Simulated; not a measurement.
# Cr4As4, a composed functional: a self-consistent calculation at fixed positions

Program: an electronic-structure code (development build), plane waves with its own PAW datasets. The cell is a crystal's, with a point defect. It was generated, and needn't be a real material.

## Input

Lengths are in Å, energies in eV and positions fractional. Keys for the starting density, mixing and convergence are left out.

```yaml
crystal:
  lattice:
    - [6.458563, 0.013406, 0.120088]
    - [0.012369, 5.575375, 0.072934]
    - [0.067282, 0.044286, 3.672964]
  atoms:
    - { symbol: Cr, position: [0.20987, 0.021318, 0.208794] }
    - { symbol: As, position: [0.815014, 0.009831, 0.682809] }
    - { symbol: Cr, position: [0.716749, 0.484076, 0.689148] }
    - { symbol: Cr, position: [0.329308, 0.490885, 0.204355] }
    - { symbol: As, position: [0.549261, 0.148259, 0.257974] }
    - { symbol: As, position: [0.436792, 0.812692, 0.706438] }
    - { symbol: As, position: [0.068936, 0.291677, 0.760637] }
    - { symbol: Cr, position: [0.960962, 0.663477, 0.259815] }
kpoints:
  mp_grid: { grid: [3, 3, 5], shift: [0.0, 0.5, 0.0] }
magnetization:
  spin_polarized: false
scf:
  occupations: { method: fermi_dirac, width: 0.0421 }
  lower_state_search: "off"
hamiltonian:
  pseudopotentials: { kind: paw }
  xc: { exchange: r2scan, correlation: pbe }
basis:
  ecutwfc: 500
```

## Result

- Free energy: -32978.4861 eV per cell, -4122.3108 eV per atom (its zero depends on the PAW datasets)
- Energy extrapolated to zero smearing: -32978.4538 eV per cell
- Valence electrons: 116
- k-points at the start of the run: 23
- Spin: not polarised

Electrons near each atom are the smooth valence density's integral over a sphere (radii in Å: Cr 1.40, As 1.40). The spheres may overlap, only waves up to 11 Å⁻¹ are summed, and the values aren't ionic charges.

| Atom | Electrons |
|---|---|
| Cr 1 | 13.54 |
| As 2 | 14.28 |
| Cr 3 | 13.29 |
| Cr 4 | 13.33 |
| As 5 | 14.43 |
| As 6 | 14.27 |
| As 7 | 14.44 |
| Cr 8 | 13.23 |

Long-wave Fourier components of the smooth valence density, as the integral over the cell of the density times exp(-iG·r), in electrons:

| h k l | d, Å | Re | Im |
|---|---|---|---|
| 1 0 0 | 6.455 | -0.97 | -2.35 |
| 0 1 0 | 5.574 | 3.86 | -4.93 |
| 1 1 0 | 4.226 | -4.55 | -3.03 |
| 1 -1 0 | 4.211 | -4.07 | 1.75 |
| 0 0 1 | 3.670 | -6.34 | -0.06 |
| 1 0 1 | 3.242 | -19.8 | -7.15 |
| 2 0 0 | 3.228 | 1.21 | 5.22 |
| 1 0 -1 | 3.141 | 22.4 | -16.4 |
| 0 1 1 | 3.101 | -1.68 | -2.82 |
| 0 1 -1 | 3.031 | -2.41 | -3.62 |
| 1 1 1 | 2.832 | 30.2 | 6.05 |
| 2 1 0 | 2.797 | -21.2 | 1.05 |
| 2 -1 0 | 2.789 | 21.6 | -5.27 |
| 0 2 0 | 2.787 | 13.6 | -6.24 |

This state isn't known to be the ground state. Spin polarisation was switched off, and a magnetic state may lie much lower.
